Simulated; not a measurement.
# HoSi12, r2SCAN: a self-consistent calculation at fixed positions

Program: an electronic-structure code (development build), plane waves with its own PAW datasets. The cell is a known structure type with other elements put in, at an estimated volume. It was generated, and needn't be a real material.

## Input

Lengths are in Å, energies in eV and positions fractional. Keys for the starting density, mixing and convergence are left out.

```yaml
crystal:
  lattice:
    - [0.0, 4.834461, 4.834461]
    - [4.834461, 0.0, 4.834461]
    - [4.834461, 4.834461, 0.0]
  atoms:
    - { symbol: Ho, position: [0.0, 0.0, 0.0] }
    - { symbol: Si, position: [0.83964, 0.5, 0.5] }
    - { symbol: Si, position: [0.83964, 0.5, 0.16036] }
    - { symbol: Si, position: [0.5, 0.83964, 0.16036] }
    - { symbol: Si, position: [0.5, 0.83964, 0.5] }
    - { symbol: Si, position: [0.16036, 0.5, 0.5] }
    - { symbol: Si, position: [0.5, 0.16036, 0.5] }
    - { symbol: Si, position: [0.5, 0.16036, 0.83964] }
    - { symbol: Si, position: [0.16036, 0.5, 0.83964] }
    - { symbol: Si, position: [0.16036, 0.83964, 0.5] }
    - { symbol: Si, position: [0.5, 0.5, 0.83964] }
    - { symbol: Si, position: [0.5, 0.5, 0.16036] }
    - { symbol: Si, position: [0.83964, 0.16036, 0.5] }
kpoints:
  mp_grid: { grid: [3, 3, 3], shift: [0.0, 0.0, 0.0] }
magnetization:
  spin_polarized: false
scf:
  occupations: { method: fermi_dirac, width: 0.1113 }
  lower_state_search: standard
hamiltonian:
  pseudopotentials: { kind: paw }
  xc: r2scan
basis:
  ecutwfc: 500
```

## Result

- Free energy: -18988.6559 eV per cell, -1460.6658 eV per atom (its zero depends on the PAW datasets)
- Energy extrapolated to zero smearing: -18988.3717 eV per cell
- Valence electrons: 69
- k-points at the start of the run: 14 (the crystal's symmetry wasn't imposed)
- Spin: not polarised

Electrons near each atom are the smooth valence density's integral over a sphere (radii in Å: Ho 1.40, Si 1.40). The spheres may overlap, only waves up to 11 Å⁻¹ are summed, and the values aren't ionic charges.

| Atom | Electrons |
|---|---|
| Ho 1 | 18.74 |
| Si 2 | 3.96 |
| Si 3 | 3.96 |
| Si 4 | 3.96 |
| Si 5 | 3.96 |
| Si 6 | 3.96 |
| Si 7 | 3.96 |
| Si 8 | 3.96 |
| Si 9 | 3.96 |
| Si 10 | 3.96 |
| Si 11 | 3.96 |
| Si 12 | 3.96 |
| Si 13 | 3.96 |

Long-wave Fourier components of the smooth valence density, as its integral over the cell times exp(-iG·r), in electrons:

| h k l | d, Å | Re | Im |
|---|---|---|---|
| 0 0 1 | 5.582 | 10.1 | 0.00 |
| 0 1 0 | 5.582 | 10.1 | 0.00 |
| 1 0 0 | 5.582 | 10.1 | 0.00 |
| 1 1 1 | 5.582 | 10.1 | 0.00 |
| 0 1 1 | 4.835 | 16.4 | 0.00 |
| 1 0 1 | 4.835 | 16.4 | 0.00 |
| 1 1 0 | 4.835 | 16.4 | 0.00 |
| 0 1 -1 | 3.418 | 9.88 | 0.00 |
| 1 0 -1 | 3.418 | 9.88 | 0.00 |
| 1 1 2 | 3.418 | 9.88 | 0.00 |
| 1 -1 0 | 3.418 | 9.88 | 0.00 |
| 1 2 1 | 3.418 | 9.88 | 0.00 |
| 2 1 1 | 3.418 | 9.88 | 0.00 |
| 0 1 2 | 2.915 | 16.2 | 0.00 |

This state isn't known to be the ground state.
